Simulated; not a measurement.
# PrCo2Si2, r2SCAN with spin-orbit coupling: a self-consistent calculation at fixed positions

Program: an electronic-structure code (development build), plane waves with its own PAW datasets. The cell is a known structure type with other elements put in, at an estimated volume. It was generated, and needn't be a real material.

## Input

Lengths are in Å, energies in eV and positions fractional. Keys for the starting density, mixing and convergence are left out.

```yaml
crystal:
  lattice:
    - [0.0, 4.017375, 0.0]
    - [4.017375, 0.0, 0.0]
    - [2.008687, 2.008687, -5.03157]
  atoms:
    - { symbol: Pr, position: [0.0, 0.0, 0.0], spin: 2, spin_axis: [0.34764, 0.34764, -0.8708] }
    - { symbol: Co, position: [0.75, 0.25, 0.5], spin: -3, spin_axis: [0.34764, 0.34764, -0.8708] }
    - { symbol: Co, position: [0.25, 0.75, 0.5], spin: 3, spin_axis: [0.34764, 0.34764, -0.8708] }
    - { symbol: Si, position: [0.3745, 0.3745, 0.251] }
    - { symbol: Si, position: [0.6255, 0.6255, 0.749] }
kpoints:
  mp_grid: { grid: [5, 5, 4], shift: [0.5, 0.5, 0.5] }
magnetization:
  noncollinear: true
  spin_orbit: true
scf:
  occupations: { method: fermi_dirac }
hamiltonian:
  pseudopotentials: { kind: paw_fr }
  xc: r2scan
basis:
  ecutwfc: 500
```

## Result

- Free energy: -18474.7291 eV per cell, -3694.9458 eV per atom (its zero depends on the PAW datasets)
- Energy extrapolated to zero smearing: -18474.6718 eV per cell
- Valence electrons: 55
- k-points at the start of the run: 60
- Spin: spinor wavefunctions
- Total spin moment of the cell: about (0.7, 0.7, -1.8) μB

Electrons near each atom are the smooth valence density's integral over a sphere (radii in Å: Pr 1.40, Co 1.39, Si 1.40). The spheres may overlap, only waves up to 11 Å⁻¹ are summed, and the values aren't ionic charges. The spin moments are the program's own, under a smooth weight round each atom that overlaps its neighbours', so an atom can show some of a neighbour's spin and they needn't add up to the total.

| Atom | Electrons | Spin moment (x, y, z), μB |
|---|---|---|
| Pr 1 | 10.45 | 0.66, 0.66, -1.66 |
| Co 2 | 16.79 | -0.36, -0.36, 0.89 |
| Co 3 | 16.80 | 0.32, 0.32, -0.81 |
| Si 4 | 3.68 | 0.00, 0.00, 0.00 |
| Si 5 | 3.68 | 0.00, 0.00, 0.00 |

Long-wave Fourier components of the smooth valence density, as its integral over the cell times exp(-iG·r), in electrons:

| h k l | d, Å | Re | Im |
|---|---|---|---|
| 0 0 1 | 5.032 | -21.0 | 0.00 |
| 0 1 0 | 3.731 | 4.81 | 0.01 |
| 1 0 0 | 3.731 | 4.81 | -0.01 |
| 0 1 1 | 3.731 | 4.81 | -0.01 |
| 1 0 1 | 3.731 | 4.81 | 0.01 |
| 1 -1 0 | 2.841 | -17.6 | 0.00 |
| 1 1 1 | 2.841 | -17.6 | 0.00 |
| 0 1 -1 | 2.575 | 5.26 | 0.00 |
| 1 0 -1 | 2.575 | 5.26 | 0.00 |
| 0 1 2 | 2.575 | 5.26 | 0.00 |
| 1 0 2 | 2.575 | 5.26 | 0.00 |
| 0 0 2 | 2.516 | 25.6 | 0.00 |
| 1 1 0 | 2.474 | 26.5 | 0.00 |
| 1 -1 1 | 2.474 | 26.5 | 0.00 |

This state isn't known to be the ground state. An open f shell has many self-consistent states, and a run often ends in a higher one.
